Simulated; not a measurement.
# Ge8Er4O4, a composed functional: a self-consistent calculation at fixed positions

Program: an electronic-structure code (development build), plane waves with its own PAW datasets. The cell is a known structure type with other elements put in, at an estimated volume. It was generated, and needn't be a real material.

## Input

Lengths are in Å, energies in eV and positions fractional. Keys for the starting density, mixing and convergence are left out.

```yaml
crystal:
  lattice:
    - [0.0, 0.0, 8.707317]
    - [4.13632, 0.0, 0.0]
    - [2.06816, 7.786824, -4.353659]
  atoms:
    - { symbol: Ge, position: [0.588, 0.412, 0.176] }
    - { symbol: Ge, position: [0.412, 0.588, 0.824] }
    - { symbol: Er, position: [0.7171, 0.7829, 0.4342] }
    - { symbol: Er, position: [0.2829, 0.2171, 0.5658] }
    - { symbol: Ge, position: [0.6412, 0.2064, 0.5872] }
    - { symbol: Ge, position: [0.054, 0.7936, 0.4128] }
    - { symbol: Ge, position: [0.3588, 0.7936, 0.4128] }
    - { symbol: Ge, position: [0.946, 0.2064, 0.5872] }
    - { symbol: O, position: [0.3905, 0.3566, 0.2868] }
    - { symbol: O, position: [0.1037, 0.6434, 0.7132] }
    - { symbol: O, position: [0.6095, 0.6434, 0.7132] }
    - { symbol: O, position: [0.8963, 0.3566, 0.2868] }
    - { symbol: Ge, position: [0.0707, 0.4293, 0.1414] }
    - { symbol: Ge, position: [0.9293, 0.5707, 0.8586] }
    - { symbol: Er, position: [0.268, 0.0, 0.0] }
    - { symbol: Er, position: [0.732, 0.0, 0.0] }
kpoints:
  mp_grid: { grid: [3, 5, 3], shift: [0.0, 0.5, 0.5] }
magnetization:
  spin_polarized: false
scf:
  occupations: { method: fermi_dirac }
  lower_state_search: "off"
hamiltonian:
  pseudopotentials: { kind: paw }
  xc: { exchange: { rpbe: 0.12, rpw86: 0.88 }, correlation: lyp }
basis:
  ecutwfc: 420
```

## Result

- Free energy: -85421.7857 eV per cell, -5338.8616 eV per atom (its zero depends on the PAW datasets)
- Energy extrapolated to zero smearing: -85420.7921 eV per cell
- Valence electrons: 224
- k-points at the start of the run: 16
- Spin: not polarised

Electrons near each atom are the smooth valence density's integral over a sphere (radii in Å: Ge 1.40, Er 1.40, O 0.95). The spheres may overlap, only waves up to 11 Å⁻¹ are summed, and the values aren't ionic charges.

| Atom | Electrons |
|---|---|
| Ge 1 | 12.90 |
| Ge 2 | 12.90 |
| Er 3 | 20.30 |
| Er 4 | 20.30 |
| Ge 5 | 12.91 |
| Ge 6 | 12.91 |
| Ge 7 | 12.91 |
| Ge 8 | 12.91 |
| O 9 | 5.49 |
| O 10 | 5.49 |
| O 11 | 5.49 |
| O 12 | 5.49 |
| Ge 13 | 13.01 |
| Ge 14 | 13.01 |
| Er 15 | 19.96 |
| Er 16 | 19.96 |

Long-wave Fourier components of the smooth valence density, as its integral over the cell times exp(-iG·r), in electrons:

| h k l | d, Å | Re | Im |
|---|---|---|---|
| 0 0 1 | 7.787 | -18.3 | 0.00 |
| 1 0 -1 | 7.600 | -3.20 | 0.00 |
| 1 0 0 | 7.600 | -3.20 | 0.00 |
| 1 0 1 | 4.459 | 4.40 | 0.00 |
| 1 0 -2 | 4.459 | 4.40 | 0.00 |
| 2 0 -1 | 4.354 | 10.9 | 0.00 |
| 0 1 0 | 3.998 | 1.21 | 0.00 |
| 0 1 1 | 3.998 | 1.21 | 0.00 |
| 0 0 2 | 3.893 | 40.6 | 0.00 |
| 2 0 -2 | 3.800 | -22.0 | 0.00 |
| 2 0 0 | 3.800 | -22.0 | 0.00 |
| 1 1 0 | 3.736 | -12.2 | 0.00 |
| 1 -1 -1 | 3.736 | -12.2 | 0.00 |
| 1 1 -1 | 3.369 | 1.06 | 0.00 |

This state isn't known to be the ground state.
